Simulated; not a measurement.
# SeRb2Cl6, r2SCAN: a self-consistent calculation at fixed positions

Program: an electronic-structure code (development build), plane waves with its own PAW datasets. The cell is a slab in vacuum. It was generated, and needn't be a real material.

## Input

Lengths are in Å, energies in eV and positions fractional. Keys for the starting density, mixing and convergence are left out.

```yaml
crystal:
  lattice:
    - [7.051508, 0.0, 0.0]
    - [3.666317, -6.198701, 0.0]
    - [0.0, 0.0, 19.89975977]
  atoms:
    - { symbol: Se, position: [0.161261, 0.195673, 0.49514676] }
    - { symbol: Rb, position: [0.499468, 0.524988, 0.57285917] }
    - { symbol: Rb, position: [0.838043, 0.835466, 0.42968648] }
    - { symbol: Cl, position: [0.007026, 0.500832, 0.56971724] }
    - { symbol: Cl, position: [0.331034, 0.332207, 0.43202297] }
    - { symbol: Cl, position: [0.31161, 0.859683, 0.42714084] }
    - { symbol: Cl, position: [0.004916, 0.03823, 0.56364897] }
    - { symbol: Cl, position: [0.496829, 0.00909, 0.56117946] }
    - { symbol: Cl, position: [0.851194, 0.339457, 0.43440441] }
kpoints:
  mp_grid: { grid: [3, 3, 1], shift: [0.0, 0.0, 0.0] }
magnetization:
  spin_polarized: false
scf:
  occupations: { method: fermi_dirac }
  lower_state_search: "off"
hamiltonian:
  pseudopotentials: { kind: paw }
  xc: r2scan
efield:
  axis: 3
  dipole_correction: true
  amplitude: 0.239
basis:
  ecutwfc: 500
```

## Result

- Free energy: -18546.3123 eV per cell, -2060.7014 eV per atom (its zero depends on the PAW datasets)
- Energy extrapolated to zero smearing: -18546.3123 eV per cell
- Valence electrons: 76
- k-points at the start of the run: 5
- Spin: not polarised

Electrons near each atom are the smooth valence density's integral over a sphere (radii in Å: Se 1.40, Rb 1.40, Cl 1.28). The spheres may overlap, only waves up to 11 Å⁻¹ are summed, and the values aren't ionic charges.

| Atom | Electrons |
|---|---|
| Se 1 | 15.01 |
| Rb 2 | 7.44 |
| Rb 3 | 7.44 |
| Cl 4 | 6.18 |
| Cl 5 | 6.25 |
| Cl 6 | 6.18 |
| Cl 7 | 6.22 |
| Cl 8 | 6.21 |
| Cl 9 | 6.26 |

Long-wave Fourier components of the smooth valence density, as the integral over the cell of the density times exp(-iG·r), in electrons:

| h k l | d, Å | Re | Im |
|---|---|---|---|
| 0 0 1 | 19.900 | -69.4 | -0.88 |
| 0 0 2 | 9.950 | 51.8 | 1.47 |
| 0 0 3 | 6.633 | -28.8 | -1.64 |
| 0 1 0 | 6.199 | 4.99 | -13.5 |
| 1 1 0 | 6.189 | -9.38 | -12.8 |
| 1 0 0 | 6.069 | 8.42 | -12.6 |
| 0 1 1 | 5.918 | -4.84 | 11.6 |
| 0 1 -1 | 5.918 | -5.32 | 15.3 |
| 1 1 1 | 5.910 | 10.0 | 13.7 |
| 1 1 -1 | 5.910 | 8.59 | 11.2 |
| 1 0 1 | 5.805 | -8.60 | 10.8 |
| 1 0 -1 | 5.805 | -7.96 | 13.7 |
| 0 1 2 | 5.261 | 5.02 | -10.3 |
| 0 1 -2 | 5.261 | 5.55 | -16.3 |

This state isn't known to be the ground state.
